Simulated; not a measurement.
# La2Be2As2O2, r2SCAN: a self-consistent calculation at fixed positions

Program: an electronic-structure code (development build), plane waves with its own PAW datasets. The cell is a known structure type with other elements put in, at an estimated volume. It was generated, and needn't be a real material.

## Input

Lengths are in Å, energies in eV and positions fractional. Keys for the starting density, mixing and convergence are left out.

```yaml
crystal:
  lattice:
    - [3.938835, 0.0, 0.0]
    - [0.0, 3.938835, 0.0]
    - [0.0, 0.0, 8.758673]
  atoms:
    - { symbol: La, position: [0.25, 0.25, 0.1365] }
    - { symbol: La, position: [0.75, 0.75, 0.8635] }
    - { symbol: Be, position: [0.75, 0.25, 0.5] }
    - { symbol: Be, position: [0.25, 0.75, 0.5] }
    - { symbol: As, position: [0.25, 0.25, 0.6625] }
    - { symbol: As, position: [0.75, 0.75, 0.3375] }
    - { symbol: O, position: [0.75, 0.25, 0.0] }
    - { symbol: O, position: [0.25, 0.75, 0.0] }
kpoints:
  mp_grid: { grid: [5, 5, 2], shift: [0.5, 0.5, 0.0] }
magnetization:
  spin_polarized: false
scf:
  occupations: { method: fermi_dirac }
  lower_state_search: "off"
hamiltonian:
  pseudopotentials: { kind: paw }
  xc: r2scan
basis:
  ecutwfc: 500
```

## Result

- Free energy: -23593.2780 eV per cell, -2949.1598 eV per atom (its zero depends on the PAW datasets)
- Energy extrapolated to zero smearing: -23593.2780 eV per cell
- Valence electrons: 68
- k-points at the start of the run: 12
- Spin: not polarised

Electrons near each atom are the smooth valence density's integral over a sphere (radii in Å: La 1.40, Be 1.31, As 1.40, O 0.95). The spheres may overlap, only waves up to 11 Å⁻¹ are summed, and the values aren't ionic charges.

| Atom | Electrons |
|---|---|
| La 1 | 8.37 |
| La 2 | 8.37 |
| Be 3 | 1.70 |
| Be 4 | 1.70 |
| As 5 | 14.27 |
| As 6 | 14.27 |
| O 7 | 5.81 |
| O 8 | 5.81 |

Long-wave Fourier components of the smooth valence density, as its integral over the cell times exp(-iG·r), in electrons:

| h k l | d, Å | Re | Im |
|---|---|---|---|
| 0 0 1 | 8.759 | 5.91 | 0.00 |
| 0 0 2 | 4.379 | -0.17 | 0.00 |
| 0 1 1 | 3.592 | 11.3 | 0.00 |
| 0 1 -1 | 3.592 | -11.3 | 0.00 |
| 1 0 1 | 3.592 | 11.3 | 0.00 |
| 1 0 -1 | 3.592 | -11.3 | 0.00 |
| 0 1 2 | 2.929 | -25.5 | 0.00 |
| 0 1 -2 | 2.929 | 25.5 | 0.00 |
| 1 0 2 | 2.929 | -25.5 | 0.00 |
| 1 0 -2 | 2.929 | 25.5 | 0.00 |
| 0 0 3 | 2.920 | 21.4 | 0.00 |
| 1 1 0 | 2.785 | -16.8 | 0.00 |
| 1 -1 0 | 2.785 | 16.8 | 0.00 |
| 1 1 1 | 2.654 | 13.2 | 0.00 |

This state isn't known to be the ground state.
